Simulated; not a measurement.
# K2Sn2Ge2, a composed functional: a self-consistent calculation at fixed positions

Program: an electronic-structure code (development build), plane waves with its own PAW datasets. The cell is a known structure type with other elements put in, then strained and with its atoms displaced. It was generated, and needn't be a real material.

## Input

Lengths are in Å, energies in eV and positions fractional. Keys for the starting density, mixing and convergence are left out.

```yaml
crystal:
  lattice:
    - [2.056866, 3.655521, -0.008889]
    - [-2.037539, 3.644363, 0.065538]
    - [-0.224839, 0.098803, 12.984063]
  atoms:
    - { symbol: K, position: [0.299779, 0.349137, 0.699855] }
    - { symbol: K, position: [0.658005, 0.675623, 0.204329] }
    - { symbol: Sn, position: [0.030825, 0.984538, 0.011666] }
    - { symbol: Sn, position: [0.986178, 0.977773, 0.505188] }
    - { symbol: Ge, position: [0.34662, 0.34515, 0.386689] }
    - { symbol: Ge, position: [0.696458, 0.658035, 0.888108] }
kpoints:
  mp_grid: { grid: [5, 5, 2], shift: [0.0, 0.5, 0.5] }
magnetization:
  spin_polarized: false
scf:
  occupations: { method: gaussian, width: 0.0758 }
  lower_state_search: "off"
hamiltonian:
  pseudopotentials: { kind: paw }
  xc: { exchange: r2scan, correlation: pbesol }
basis:
  ecutwfc: 500
```

## Result

- Free energy: -23803.3910 eV per cell, -3967.2318 eV per atom (its zero depends on the PAW datasets)
- Energy extrapolated to zero smearing: -23803.3861 eV per cell
- Valence electrons: 74
- k-points at the start of the run: 25
- Spin: not polarised

Electrons near each atom are the smooth valence density's integral over a sphere (radii in Å: K 1.40, Sn 1.40, Ge 1.40). The spheres may overlap, only waves up to 11 Å⁻¹ are summed, and the values aren't ionic charges.

| Atom | Electrons |
|---|---|
| K 1 | 7.86 |
| K 2 | 7.85 |
| Sn 3 | 12.14 |
| Sn 4 | 12.18 |
| Ge 5 | 12.75 |
| Ge 6 | 12.70 |

Long-wave Fourier components of the smooth valence density, as its integral over the cell times exp(-iG·r), in electrons:

| h k l | d, Å | Re | Im |
|---|---|---|---|
| 0 0 1 | 12.977 | -0.18 | -0.72 |
| 0 0 2 | 6.488 | 15.7 | 14.0 |
| 0 0 3 | 4.326 | 0.38 | -0.66 |
| 1 1 0 | 3.650 | 1.90 | 2.41 |
| 1 0 0 | 3.579 | 4.03 | -0.37 |
| 0 1 0 | 3.561 | 0.84 | 2.80 |
| 1 1 1 | 3.528 | 0.93 | -22.2 |
| 1 1 -1 | 3.499 | -4.24 | -17.0 |
| 1 0 -1 | 3.471 | 3.89 | 11.9 |
| 0 1 1 | 3.468 | -1.66 | 14.9 |
| 1 0 1 | 3.429 | -1.11 | 17.0 |
| 0 1 -1 | 3.401 | 2.51 | 16.4 |
| 0 0 4 | 3.244 | 1.45 | 12.3 |
| 1 1 2 | 3.202 | 18.7 | -6.61 |

This state isn't known to be the ground state.
